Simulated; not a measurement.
# CNH5, BLYP: a self-consistent calculation at fixed positions

Program: an electronic-structure code (development build), plane waves with its own PAW datasets. The system is an isolated atom, molecule or cluster in a periodic box.

## Input

Lengths are in Å, energies in eV and positions fractional. Keys for the starting density, mixing and convergence are left out.

```yaml
crystal:
  lattice:
    - [9.52637, 0.0, 0.0]
    - [0.0, 9.040218, 0.0]
    - [0.0, 0.0, 8.861668]
  atoms:
    - { symbol: C, position: [0.427363001, 0.497973809, 0.488563306] }
    - { symbol: "N", position: [0.580278259, 0.50147891, 0.510184645] }
    - { symbol: H, position: [0.398151468, 0.587594544, 0.414764286] }
    - { symbol: H, position: [0.39730901, 0.396519644, 0.44191953] }
    - { symbol: H, position: [0.376284353, 0.514441264, 0.59549106] }
    - { symbol: H, position: [0.601352712, 0.603480356, 0.55573866] }
    - { symbol: H, position: [0.623715647, 0.502319656, 0.40450894] }
kpoints:
  mp_grid: { grid: [1, 1, 1], shift: [0.0, 0.0, 0.0] }
magnetization:
  spin_polarized: false
scf:
  occupations: { method: fermi_dirac }
  lower_state_search: "off"
hamiltonian:
  pseudopotentials: { kind: paw }
  xc: blyp
basis:
  ecutwfc: 420
```

## Result

- Free energy: -717.6531 eV per cell, -102.5219 eV per atom (its zero depends on the PAW datasets)
- Energy extrapolated to zero smearing: -717.6531 eV per cell
- Valence electrons: 14
- k-points at the start of the run: 1
- Spin: not polarised

Electrons near each atom are the smooth valence density's integral over a sphere (radii in Å: C 1.06, N 1.02, H 0.66). The spheres may overlap, only waves up to 11 Å⁻¹ are summed, and the values aren't ionic charges.

| Atom | Electrons |
|---|---|
| C 1 | 4.77 |
| N 2 | 5.43 |
| H 3 | 0.91 |
| H 4 | 0.94 |
| H 5 | 0.90 |
| H 6 | 0.96 |
| H 7 | 0.96 |

Long-wave Fourier components of the smooth valence density, as its integral over the cell times exp(-iG·r), in electrons:

| h k l | d, Å | Re | Im |
|---|---|---|---|
| 1 0 0 | 9.526 | -11.2 | 0.13 |
| 0 1 0 | 9.040 | -12.8 | 0.45 |
| 0 0 1 | 8.862 | -12.7 | -0.36 |
| 1 1 0 | 6.558 | 10.0 | -0.57 |
| 1 -1 0 | 6.558 | 10.5 | 0.14 |
| 1 0 1 | 6.488 | 9.96 | 0.07 |
| 1 0 -1 | 6.488 | 10.5 | -0.51 |
| 0 1 1 | 6.328 | 11.5 | -0.10 |
| 0 1 -1 | 6.328 | 11.7 | -0.64 |
| 1 1 1 | 5.271 | -8.90 | 0.30 |
| 1 1 -1 | 5.271 | -9.40 | 0.86 |
| 1 -1 1 | 5.271 | -9.55 | -0.17 |
| 1 -1 -1 | 5.271 | -9.76 | 0.17 |
| 2 0 0 | 4.763 | 4.93 | -0.27 |

This state isn't known to be the ground state.
